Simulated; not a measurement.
# EuSi2Al2, r2SCAN: a self-consistent calculation at fixed positions

Program: an electronic-structure code (development build), plane waves with its own PAW datasets. The cell matches entry 1519097 of the Crystallography Open Database, at 0.974 times its volume per atom.

## Input

Lengths are in Å, energies in eV and positions fractional. Keys for the starting density, mixing and convergence are left out.

```yaml
crystal:
  lattice:
    - [4.1448236, 0.0, 0.0]
    - [-2.0724118, 3.58952034, 0.0]
    - [0.0, 0.0, 7.19619099]
  atoms:
    - { symbol: Eu, position: [0.0, 0.0, 0.0] }
    - { symbol: Si, position: [0.33333, 0.66667, 0.2617] }
    - { symbol: Si, position: [0.66667, 0.33333, 0.7383] }
    - { symbol: Al, position: [0.33333, 0.66667, 0.6298] }
    - { symbol: Al, position: [0.66667, 0.33333, 0.3702] }
kpoints:
  mp_grid: { grid: [5, 5, 3], shift: [0.0, 0.0, 0.0] }
magnetization:
  spin_polarized: false
scf:
  occupations: { method: fermi_dirac }
  lower_state_search: standard
hamiltonian:
  pseudopotentials: { kind: paw }
  xc: r2scan
basis:
  ecutwfc: 500
```

## Result

- Free energy: -11133.8383 eV per cell, -2226.7677 eV per atom (its zero depends on the PAW datasets)
- Valence electrons: 31
- Spin: not polarised

Electrons near each atom are the smooth valence density's integral over a sphere (radii in Å: Eu 1.40, Si 1.40, Al 1.40). The spheres may overlap, only waves up to 11 Å⁻¹ are summed, and the values aren't ionic charges.

| Atom | Electrons |
|---|---|
| Eu 1 | 14.73 |
| Si 2 | 3.48 |
| Si 3 | 3.48 |
| Al 4 | 2.11 |
| Al 5 | 2.11 |

Long-wave Fourier components of the smooth valence density, as its integral over the cell times exp(-iG·r), in electrons:

| h k l | d, Å | Re | Im |
|---|---|---|---|
| 0 0 1 | 7.196 | 11.4 | 0.00 |
| 0 0 2 | 3.598 | 7.51 | 0.00 |
| 0 1 0 | 3.590 | 8.45 | 0.00 |
| 1 0 0 | 3.590 | 8.46 | 0.00 |
| 1 -1 0 | 3.590 | 8.45 | 0.00 |
| 0 1 1 | 3.212 | 12.2 | 0.00 |
| 0 1 -1 | 3.212 | 9.16 | 0.00 |
| 1 0 1 | 3.212 | 9.17 | 0.00 |
| 1 0 -1 | 3.212 | 12.2 | 0.00 |
| 1 -1 1 | 3.212 | 12.2 | 0.00 |
| 1 -1 -1 | 3.212 | 9.16 | 0.00 |
| 0 1 2 | 2.541 | 8.82 | 0.00 |
| 0 1 -2 | 2.541 | 8.67 | 0.00 |
| 1 0 2 | 2.541 | 8.67 | 0.00 |

This state isn't known to be the ground state.
